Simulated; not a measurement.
# Fe2As2CdH4Li, a composed functional: a self-consistent calculation at fixed positions

Program: an electronic-structure code (development build), plane waves with its own PAW datasets. The cell is a stack of two films. It was generated, and needn't be a real material.

## Input

Lengths are in Å, energies in eV and positions fractional. Keys for the starting density, mixing and convergence are left out.

```yaml
crystal:
  lattice:
    - [4.259403, 0.0472, 0.031862]
    - [-2.086637, 3.807383, 0.010131]
    - [0.085018, 0.076222, 11.180978]
  atoms:
    - { symbol: Fe, position: [0.077601, 0.705891, 0.482359] }
    - { symbol: Fe, position: [0.407112, 0.336569, 0.064762] }
    - { symbol: As, position: [0.07864, 0.665402, 0.155936] }
    - { symbol: As, position: [0.387668, 0.344611, 0.407912] }
    - { symbol: Cd, position: [0.750932, 0.004134, 0.289084] }
    - { symbol: H, position: [0.685399, 0.776189, 0.687435] }
    - { symbol: H, position: [0.39332, 0.192053, 0.65701] }
    - { symbol: H, position: [0.415118, 0.029262, 0.925374] }
    - { symbol: H, position: [0.082411, 0.411357, 0.786735] }
    - { symbol: Li, position: [0.32701, 0.473972, 0.681973] }
kpoints:
  mp_grid: { grid: [5, 5, 2], shift: [0.0, 0.5, 0.5] }
magnetization:
  spin_polarized: false
scf:
  occupations: { method: fermi_dirac, width: 0.0109 }
  lower_state_search: "off"
hamiltonian:
  pseudopotentials: { kind: paw }
  xc: { exchange: r2scan, correlation: pbe }
basis:
  ecutwfc: 500
```

## Result

- Free energy: -27220.9320 eV per cell, -2722.0932 eV per atom (its zero depends on the PAW datasets)
- Energy extrapolated to zero smearing: -27220.9305 eV per cell
- Valence electrons: 89
- k-points at the start of the run: 25
- Spin: not polarised

Electrons near each atom are the smooth valence density's integral over a sphere (radii in Å: Fe 1.40, As 1.40, Cd 1.40, H 0.66, Li 1.40). The spheres may overlap, only waves up to 11 Å⁻¹ are summed, and the values aren't ionic charges.

| Atom | Electrons |
|---|---|
| Fe 1 | 15.04 |
| Fe 2 | 14.96 |
| As 3 | 13.93 |
| As 4 | 14.00 |
| Cd 5 | 18.57 |
| H 6 | 0.54 |
| H 7 | 0.54 |
| H 8 | 0.48 |
| H 9 | 0.55 |
| Li 10 | 3.41 |

Long-wave Fourier components of the smooth valence density, as its integral over the cell times exp(-iG·r), in electrons:

| h k l | d, Å | Re | Im |
|---|---|---|---|
| 0 0 1 | 11.179 | -10.9 | -40.7 |
| 0 0 2 | 5.590 | 5.48 | -1.23 |
| 0 1 0 | 3.830 | -8.51 | 0.46 |
| 1 0 0 | 3.757 | 0.23 | -12.9 |
| 0 0 3 | 3.726 | -3.64 | -19.0 |
| 1 -1 0 | 3.687 | 4.71 | -6.84 |
| 0 1 1 | 3.638 | -2.54 | -13.7 |
| 0 1 -1 | 3.608 | -3.29 | -3.33 |
| 1 0 1 | 3.583 | -2.79 | -2.65 |
| 1 0 -1 | 3.541 | -11.9 | 1.27 |
| 1 -1 1 | 3.508 | 6.10 | -0.89 |
| 1 -1 -1 | 3.495 | -0.14 | -1.24 |
| 0 1 2 | 3.179 | -11.3 | 8.88 |
| 1 0 2 | 3.147 | -12.4 | -26.7 |

This state isn't known to be the ground state.
